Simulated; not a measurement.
# V2H, PBE: a self-consistent calculation at fixed positions

Program: an electronic-structure code (development build), plane waves with its own PAW datasets. The cell matches entry 2300580 of the Crystallography Open Database, at 1.032 times its volume per atom.

## Input

Lengths are in Å, energies in eV and positions fractional. Keys for the starting density, mixing and convergence are left out.

```yaml
crystal:
  lattice:
    - [2.253345, 1.515703, 0.0]
    - [2.253345, -1.515703, 0.0]
    - [0.431945, 0.0, -4.485946]
  atoms:
    - { symbol: V, position: [0.0, 0.0, 0.0] }
    - { symbol: V, position: [0.5, 0.5, 0.5] }
    - { symbol: H, position: [0.75, 0.75, 0.75] }
kpoints:
  mp_grid: { grid: [7, 7, 4], shift: [0.0, 0.0, 0.0] }
magnetization:
  spin_polarized: false
scf:
  occupations: { method: fermi_dirac }
  lower_state_search: "off"
hamiltonian:
  pseudopotentials: { kind: paw }
  xc: pbe
basis:
  ecutwfc: 420
```

## Result

- Free energy: -5840.8988 eV per cell, -1946.9663 eV per atom (its zero depends on the PAW datasets)
- Energy extrapolated to zero smearing: -5840.8636 eV per cell
- Valence electrons: 27
- k-points at the start of the run: 60
- Spin: not polarised

Electrons near each atom are the smooth valence density's integral over a sphere (radii in Å: V 1.40, H 0.66). The spheres may overlap, only waves up to 11 Å⁻¹ are summed, and the values aren't ionic charges.

| Atom | Electrons |
|---|---|
| V 1 | 12.42 |
| V 2 | 12.42 |
| H 3 | 0.78 |

Long-wave Fourier components of the smooth valence density, as its integral over the cell times exp(-iG·r), in electrons:

| h k l | d, Å | Re | Im |
|---|---|---|---|
| 0 0 1 | 4.486 | 0.00 | 0.77 |
| 0 1 0 | 2.512 | 0.00 | 0.56 |
| 1 0 0 | 2.512 | 0.00 | 0.56 |
| 0 1 1 | 2.244 | 12.3 | 0.00 |
| 1 0 1 | 2.244 | 12.3 | 0.00 |
| 0 0 2 | 2.243 | 12.3 | 0.00 |
| 1 1 0 | 2.243 | 12.3 | 0.00 |
| 0 1 -1 | 2.143 | 12.7 | 0.00 |
| 1 0 -1 | 2.143 | 12.7 | 0.00 |
| 1 1 1 | 2.088 | 0.00 | -0.40 |
| 1 1 -1 | 1.933 | 0.00 | 0.39 |
| 0 1 2 | 1.720 | 0.00 | -0.32 |
| 1 0 2 | 1.720 | 0.00 | -0.32 |
| 1 1 2 | 1.668 | 9.17 | 0.00 |

This state isn't known to be the ground state.
